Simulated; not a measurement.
# MgLaScB2Co3, PBE: a self-consistent calculation at fixed positions

Program: an electronic-structure code (development build), plane waves with its own PAW datasets. The cell is a stack of two films. It was generated, and needn't be a real material.

## Input

Lengths are in Å, energies in eV and positions fractional. Keys for the starting density, mixing and convergence are left out.

```yaml
crystal:
  lattice:
    - [3.536353, 0.002677, 0.000329]
    - [0.004026, 5.302545, -0.001443]
    - [0.00071, -0.00207, 7.608675]
  atoms:
    - { symbol: Mg, position: [0.418762, 0.622018, 0.236301] }
    - { symbol: La, position: [0.913383, 0.116473, 0.219838] }
    - { symbol: Sc, position: [0.294082, 0.148891, 0.565953] }
    - { symbol: B, position: [0.277519, 0.642465, 0.731699] }
    - { symbol: B, position: [0.2966, 0.160503, 0.884689] }
    - { symbol: Co, position: [0.783287, 0.913722, 0.800679], spin: 3.0 }
    - { symbol: Co, position: [0.783402, 0.660834, 0.57987], spin: -3.0 }
    - { symbol: Co, position: [0.777416, 0.394332, 0.785153], spin: 3.0 }
kpoints:
  mp_grid: { grid: [5, 4, 3], shift: [0.0, 0.5, 0.5] }
magnetization:
  spin_polarized: true
scf:
  occupations: { method: gaussian, width: 0.2246 }
hamiltonian:
  pseudopotentials: { kind: paw }
  xc: pbe
basis:
  ecutwfc: 420
```

## Result

- Free energy: -25997.3257 eV per cell, -3249.6657 eV per atom (its zero depends on the PAW datasets)
- Energy extrapolated to zero smearing: -25997.2227 eV per cell
- Valence electrons: 89
- k-points at the start of the run: 30
- Spin: collinear
- Total spin moment of the cell: about -2.2 μB

Electrons near each atom are the smooth valence density's integral over a sphere (radii in Å: Mg 1.40, La 1.40, Sc 1.40, B 1.15, Co 1.39). The spheres may overlap, only waves up to 11 Å⁻¹ are summed, and the values aren't ionic charges. The spin moments are the program's own, from other spheres that don't overlap.

| Atom | Electrons | Spin moment, μB |
|---|---|---|
| Mg 1 | 8.89 | 0.01 |
| La 2 | 8.34 | 0.01 |
| Sc 3 | 9.58 | 0.07 |
| B 4 | 2.63 | 0.04 |
| B 5 | 2.53 | 0.06 |
| Co 6 | 16.85 | -0.77 |
| Co 7 | 17.06 | -1.11 |
| Co 8 | 17.00 | -0.71 |

Long-wave Fourier components of the smooth valence density, as its integral over the cell times exp(-iG·r), in electrons:

| h k l | d, Å | Re | Im |
|---|---|---|---|
| 0 0 1 | 7.609 | -10.4 | 29.0 |
| 0 1 0 | 5.303 | -2.53 | 4.98 |
| 0 1 -1 | 4.351 | 5.87 | -5.77 |
| 0 1 1 | 4.349 | 4.45 | -6.82 |
| 0 0 2 | 3.804 | -25.8 | -5.05 |
| 1 0 0 | 3.536 | 2.90 | 28.7 |
| 1 0 1 | 3.207 | -26.5 | 8.12 |
| 1 0 -1 | 3.207 | 27.6 | -6.78 |
| 0 1 -2 | 3.092 | -3.57 | -5.02 |
| 0 1 2 | 3.090 | 8.21 | 6.43 |
| 1 1 0 | 2.944 | -5.30 | -7.82 |
| 1 -1 0 | 2.940 | 15.1 | -2.51 |
| 1 1 -1 | 2.746 | 15.4 | 21.4 |
| 1 1 1 | 2.746 | 14.8 | -9.16 |

This state isn't known to be the ground state.
